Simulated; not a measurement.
# Cu4S4, r2SCAN +U with spin-orbit coupling: a self-consistent calculation at fixed positions

Program: an electronic-structure code (development build), plane waves with its own PAW datasets. The cell is a known structure type with other elements put in, then strained and with its atoms displaced. It was generated, and needn't be a real material.

## Input

Lengths are in Å, energies in eV and positions fractional. Keys for the starting density, mixing and convergence are left out.

```yaml
crystal:
  lattice:
    - [5.359078, -0.017148, 0.068298]
    - [-0.017148, 5.508568, 0.08756]
    - [0.068298, 0.08756, 5.562698]
  atoms:
    - { symbol: Cu, position: [0.516928, 0.009406, 0.007714], spin: 1, spin_axis: [0.01228, 0.01574, 0.9998] }
    - { symbol: Cu, position: [0.01454, 0.502057, 0.015947], spin: 1, spin_axis: [0.01228, 0.01574, 0.9998] }
    - { symbol: Cu, position: [0.002504, 0.989136, 0.504734], spin: 1, spin_axis: [0.01228, 0.01574, 0.9998] }
    - { symbol: Cu, position: [0.005271, 0.984733, 0.009135], spin: 1, spin_axis: [0.01228, 0.01574, 0.9998] }
    - { symbol: S, position: [0.238673, 0.24547, 0.250564] }
    - { symbol: S, position: [0.244925, 0.767049, 0.749833] }
    - { symbol: S, position: [0.773318, 0.753371, 0.251078] }
    - { symbol: S, position: [0.740865, 0.239348, 0.744123] }
kpoints:
  mp_grid: { grid: [4, 3, 3], shift: [0.5, 0.0, 0.0] }
magnetization:
  noncollinear: true
  spin_orbit: true
scf:
  occupations: { method: fermi_dirac }
hamiltonian:
  pseudopotentials: { kind: paw_fr }
  xc: r2scan
  hubbard:
    projectors: all-electron-ortho-atomic
    sites: [{ species: Cu, l: d, u_eff: 1.97 }]
basis:
  ecutwfc: 500
```

## Result

- Free energy: -30139.6792 eV per cell, -3767.4599 eV per atom (its zero depends on the PAW datasets)
- Energy extrapolated to zero smearing: -30139.5749 eV per cell
- Valence electrons: 100
- k-points at the start of the run: 36
- Spin: spinor wavefunctions, with every site's spin moment under 0.01 μB

Electrons near each atom are the smooth valence density's integral over a sphere (radii in Å: Cu 1.40, S 1.32). The spheres may overlap, only waves up to 11 Å⁻¹ are summed, and the values aren't ionic charges.

| Atom | Electrons |
|---|---|
| Cu 1 | 18.61 |
| Cu 2 | 18.58 |
| Cu 3 | 18.70 |
| Cu 4 | 18.89 |
| S 5 | 5.29 |
| S 6 | 5.29 |
| S 7 | 5.34 |
| S 8 | 5.22 |

Eigenvalues of the Hubbard occupation matrices (spin and orbital together):

- Cu 1 3d: 0.94 0.94 0.95 0.95 0.96 0.96 0.98 0.98 0.99 0.99
- Cu 2 3d: 0.94 0.94 0.95 0.95 0.97 0.97 0.99 0.99 0.99 0.99
- Cu 3 3d: 0.94 0.94 0.95 0.95 0.95 0.95 0.99 0.99 0.99 0.99
- Cu 4 3d: 0.93 0.93 0.95 0.95 0.96 0.96 0.99 0.99 0.99 0.99

Long-wave Fourier components of the smooth valence density, as the integral over the cell of the density times exp(-iG·r), in electrons:

| h k l | d, Å | Re | Im |
|---|---|---|---|
| 0 0 1 | 5.559 | 34.3 | -3.04 |
| 0 1 0 | 5.506 | 35.5 | 2.01 |
| 1 0 0 | 5.358 | 35.3 | -0.62 |
| 0 1 1 | 3.976 | 0.02 | 0.69 |
| 1 0 1 | 3.907 | -0.17 | -2.34 |
| 1 -1 0 | 3.853 | -0.12 | -2.16 |
| 0 1 -1 | 3.852 | -0.05 | -1.02 |
| 1 1 0 | 3.827 | 0.28 | 6.57 |
| 1 0 -1 | 3.810 | 0.07 | 1.98 |
| 1 1 1 | 3.213 | -29.3 | 17.4 |
| 1 -1 -1 | 3.173 | -29.8 | 10.6 |
| 1 -1 1 | 3.161 | -29.3 | -8.15 |
| 1 1 -1 | 3.095 | -29.5 | -8.37 |
| 0 0 2 | 2.780 | 46.8 | -6.74 |

This state isn't known to be the ground state.
